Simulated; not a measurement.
# Ni2Se2, r2SCAN +U: a self-consistent calculation at fixed positions

Program: an electronic-structure code (development build), plane waves with its own PAW datasets. The cell is a known structure type with other elements put in, at an estimated volume. It was generated, and needn't be a real material.

## Input

Lengths are in Å, energies in eV and positions fractional. Keys for the starting density, mixing and convergence are left out.

```yaml
crystal:
  lattice:
    - [2.64612757, 2.64612757, 0.0]
    - [-2.64612757, 2.64612757, 0.0]
    - [0.0, 0.0, 5.29225514]
  atoms:
    - { symbol: Ni, position: [0.0, 0.0, 0.0], spin: 2.0 }
    - { symbol: Ni, position: [0.5, 0.5, 0.5], spin: 2.0 }
    - { symbol: Se, position: [0.0, 0.0, 0.5] }
    - { symbol: Se, position: [0.5, 0.5, 0.0] }
kpoints:
  mp_grid: { grid: [5, 5, 4], shift: [0.0, 0.0, 0.0] }
magnetization:
  spin_polarized: true
scf:
  occupations: { method: fermi_dirac }
hamiltonian:
  pseudopotentials: { kind: paw }
  xc: r2scan
  hubbard:
    projectors: all-electron-ortho-atomic
    sites: [{ species: Ni, l: d, u_eff: 5.51 }]
basis:
  ecutwfc: 500
```

## Result

- Free energy: -22645.1778 eV per cell, -5661.2944 eV per atom (its zero depends on the PAW datasets)
- Energy extrapolated to zero smearing: -22645.1766 eV per cell
- Valence electrons: 68
- k-points at the start of the run: 18
- Spin: collinear
- Total spin moment of the cell: about 4.0 μB

Electrons near each atom are the smooth valence density's integral over a sphere (radii in Å: Ni 1.38, Se 1.40). The spheres may overlap, only waves up to 11 Å⁻¹ are summed, and the values aren't ionic charges. The spin moments are the program's own, from other spheres that don't overlap.

| Atom | Electrons | Spin moment, μB |
|---|---|---|
| Ni 1 | 17.04 | 1.76 |
| Ni 2 | 17.04 | 1.76 |
| Se 3 | 15.25 | 0.15 |
| Se 4 | 15.25 | 0.15 |

Long-wave Fourier components of the smooth valence density, as the integral over the cell of the density times exp(-iG·r), in electrons:

| h k l | d, Å | Re | Im |
|---|---|---|---|
| 0 1 1 | 3.055 | 4.90 | 0.00 |
| 0 1 -1 | 3.055 | 4.90 | 0.00 |
| 1 0 1 | 3.055 | 4.90 | 0.00 |
| 1 0 -1 | 3.055 | 4.90 | 0.00 |
| 0 0 2 | 2.646 | 45.1 | 0.00 |
| 1 1 0 | 2.646 | 45.1 | 0.00 |
| 1 -1 0 | 2.646 | 45.1 | 0.00 |
| 0 2 0 | 1.871 | 34.3 | 0.00 |
| 1 1 2 | 1.871 | 34.3 | 0.00 |
| 1 1 -2 | 1.871 | 34.3 | 0.00 |
| 1 -1 2 | 1.871 | 34.3 | 0.00 |
| 1 -1 -2 | 1.871 | 34.3 | 0.00 |
| 2 0 0 | 1.871 | 34.3 | 0.00 |
| 0 1 3 | 1.596 | 4.88 | 0.00 |

This state isn't known to be the ground state.
